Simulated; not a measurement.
# Sn2ZnNa6, PBE: a self-consistent calculation at fixed positions

Program: an electronic-structure code (development build), plane waves with its own PAW datasets. The cell matches entry 4101591 of the Crystallography Open Database, at 1.010 times its volume per atom.

## Input

Lengths are in Å, energies in eV and positions fractional. Keys for the starting density, mixing and convergence are left out.

```yaml
crystal:
  lattice:
    - [0.0, 5.490531, 0.0]
    - [5.054362, -2.745265, 0.0]
    - [1.311927, 0.0, -9.252788]
  atoms:
    - { symbol: Sn, position: [0.14474, 0.28948, 0.75097] }
    - { symbol: Sn, position: [0.85526, 0.71052, 0.24903] }
    - { symbol: Zn, position: [0.0, 0.0, 0.0] }
    - { symbol: Na, position: [0.4703, 0.9406, 0.7247] }
    - { symbol: Na, position: [0.5297, 0.0594, 0.2753] }
    - { symbol: Na, position: [0.2926, 0.5852, 0.0705] }
    - { symbol: Na, position: [0.7074, 0.4148, 0.9295] }
    - { symbol: Na, position: [0.1736, 0.3472, 0.4092] }
    - { symbol: Na, position: [0.8264, 0.6528, 0.5908] }
kpoints:
  mp_grid: { grid: [4, 4, 2], shift: [0.0, 0.0, 0.0] }
magnetization:
  spin_polarized: false
scf:
  occupations: { method: fermi_dirac }
  lower_state_search: "off"
hamiltonian:
  pseudopotentials: { kind: paw }
  xc: pbe
basis:
  ecutwfc: 420
```

## Result

- Free energy: -24287.4426 eV per cell, -2698.6047 eV per atom (its zero depends on the PAW datasets)
- Energy extrapolated to zero smearing: -24287.4164 eV per cell
- Valence electrons: 94
- k-points at the start of the run: 14
- Spin: not polarised

Electrons near each atom are the smooth valence density's integral over a sphere (radii in Å: Sn 1.40, Zn 1.40, Na 1.40). The spheres may overlap, only waves up to 11 Å⁻¹ are summed, and the values aren't ionic charges.

| Atom | Electrons |
|---|---|
| Sn 1 | 12.28 |
| Sn 2 | 12.28 |
| Zn 3 | 11.18 |
| Na 4 | 8.25 |
| Na 5 | 8.25 |
| Na 6 | 8.26 |
| Na 7 | 8.26 |
| Na 8 | 8.23 |
| Na 9 | 8.23 |

Long-wave Fourier components of the smooth valence density, as its integral over the cell times exp(-iG·r), in electrons:

| h k l | d, Å | Re | Im |
|---|---|---|---|
| 0 0 1 | 9.253 | 10.0 | 0.00 |
| 0 1 0 | 5.004 | -3.08 | 0.00 |
| 1 -1 0 | 4.814 | 11.9 | 0.00 |
| 1 0 0 | 4.814 | 11.9 | 0.00 |
| 0 1 1 | 4.686 | 15.8 | 0.00 |
| 0 0 2 | 4.626 | -10.4 | 0.00 |
| 1 -1 -1 | 4.394 | 9.08 | 0.00 |
| 1 0 1 | 4.394 | 9.08 | 0.00 |
| 0 1 -1 | 4.164 | -8.31 | 0.00 |
| 1 0 -1 | 4.157 | -3.01 | 0.00 |
| 1 -1 1 | 4.157 | -3.01 | 0.00 |
| 0 1 2 | 3.663 | 8.19 | 0.00 |
| 1 0 2 | 3.454 | 11.5 | 0.00 |
| 1 -1 -2 | 3.454 | 11.5 | 0.00 |

This state isn't known to be the ground state.
